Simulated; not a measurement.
# Ni4As4S4, PBE: a self-consistent calculation at fixed positions

Program: an electronic-structure code (development build), plane waves with its own PAW datasets. The cell is disordered. It was generated, and needn't be a real material.

## Input

Lengths are in Å, energies in eV and positions fractional. Keys for the starting density, mixing and convergence are left out.

```yaml
crystal:
  lattice:
    - [5.812876, -0.38939, -0.662313]
    - [0.885653, 5.316416, -0.376374]
    - [0.565906, -0.791427, 5.960051]
  atoms:
    - { symbol: Ni, position: [0.029152, 0.293713, 0.951933] }
    - { symbol: Ni, position: [0.406032, 0.035343, 0.29824] }
    - { symbol: Ni, position: [0.318166, 0.560862, 0.193297] }
    - { symbol: Ni, position: [0.745301, 0.652698, 0.173696] }
    - { symbol: As, position: [0.908234, 0.842734, 0.855783] }
    - { symbol: As, position: [0.834763, 0.116526, 0.277411] }
    - { symbol: As, position: [0.599823, 0.220618, 0.94607] }
    - { symbol: As, position: [0.323561, 0.36947, 0.66205] }
    - { symbol: S, position: [0.313993, 0.920286, 0.826816] }
    - { symbol: S, position: [0.091025, 0.861573, 0.493332] }
    - { symbol: S, position: [0.934586, 0.485233, 0.540877] }
    - { symbol: S, position: [0.552615, 0.675233, 0.540076] }
kpoints:
  mp_grid: { grid: [3, 4, 3], shift: [0.5, 0.5, 0.5] }
magnetization:
  spin_polarized: false
scf:
  occupations: { method: fermi_dirac }
  lower_state_search: "off"
hamiltonian:
  pseudopotentials: { kind: paw }
  xc: pbe
basis:
  ecutwfc: 420
```

## Result

- Free energy: -46385.2485 eV per cell, -3865.4374 eV per atom (its zero depends on the PAW datasets)
- Energy extrapolated to zero smearing: -46385.1080 eV per cell
- Valence electrons: 156
- k-points at the start of the run: 18
- Spin: not polarised

Electrons near each atom are the smooth valence density's integral over a sphere (radii in Å: Ni 1.38, As 1.40, S 1.32). The spheres may overlap, only waves up to 11 Å⁻¹ are summed, and the values aren't ionic charges.

| Atom | Electrons |
|---|---|
| Ni 1 | 17.57 |
| Ni 2 | 17.37 |
| Ni 3 | 17.40 |
| Ni 4 | 17.52 |
| As 5 | 14.18 |
| As 6 | 14.14 |
| As 7 | 14.20 |
| As 8 | 14.09 |
| S 9 | 5.43 |
| S 10 | 5.46 |
| S 11 | 5.46 |
| S 12 | 5.41 |

Long-wave Fourier components of the smooth valence density, as the integral over the cell of the density times exp(-iG·r), in electrons:

| h k l | d, Å | Re | Im |
|---|---|---|---|
| 0 0 1 | 5.937 | 24.0 | -21.7 |
| 1 0 0 | 5.831 | -1.68 | 0.26 |
| 0 1 0 | 5.283 | -2.41 | -10.6 |
| 0 1 -1 | 4.361 | -15.4 | -6.89 |
| 1 0 1 | 4.180 | 18.1 | 30.0 |
| 1 0 -1 | 4.141 | 3.68 | -1.59 |
| 1 1 0 | 4.137 | -8.84 | 11.0 |
| 1 -1 0 | 3.725 | 9.21 | 8.48 |
| 1 1 -1 | 3.634 | 13.2 | 1.94 |
| 0 1 1 | 3.632 | 6.25 | -10.9 |
| 1 -1 1 | 3.366 | 7.44 | 17.5 |
| 1 1 1 | 3.196 | -12.1 | -0.17 |
| 1 -1 -1 | 2.980 | -5.82 | -4.86 |
| 0 0 2 | 2.969 | -20.9 | 5.62 |

This state isn't known to be the ground state. Spin polarisation was switched off, and a magnetic state may lie much lower.
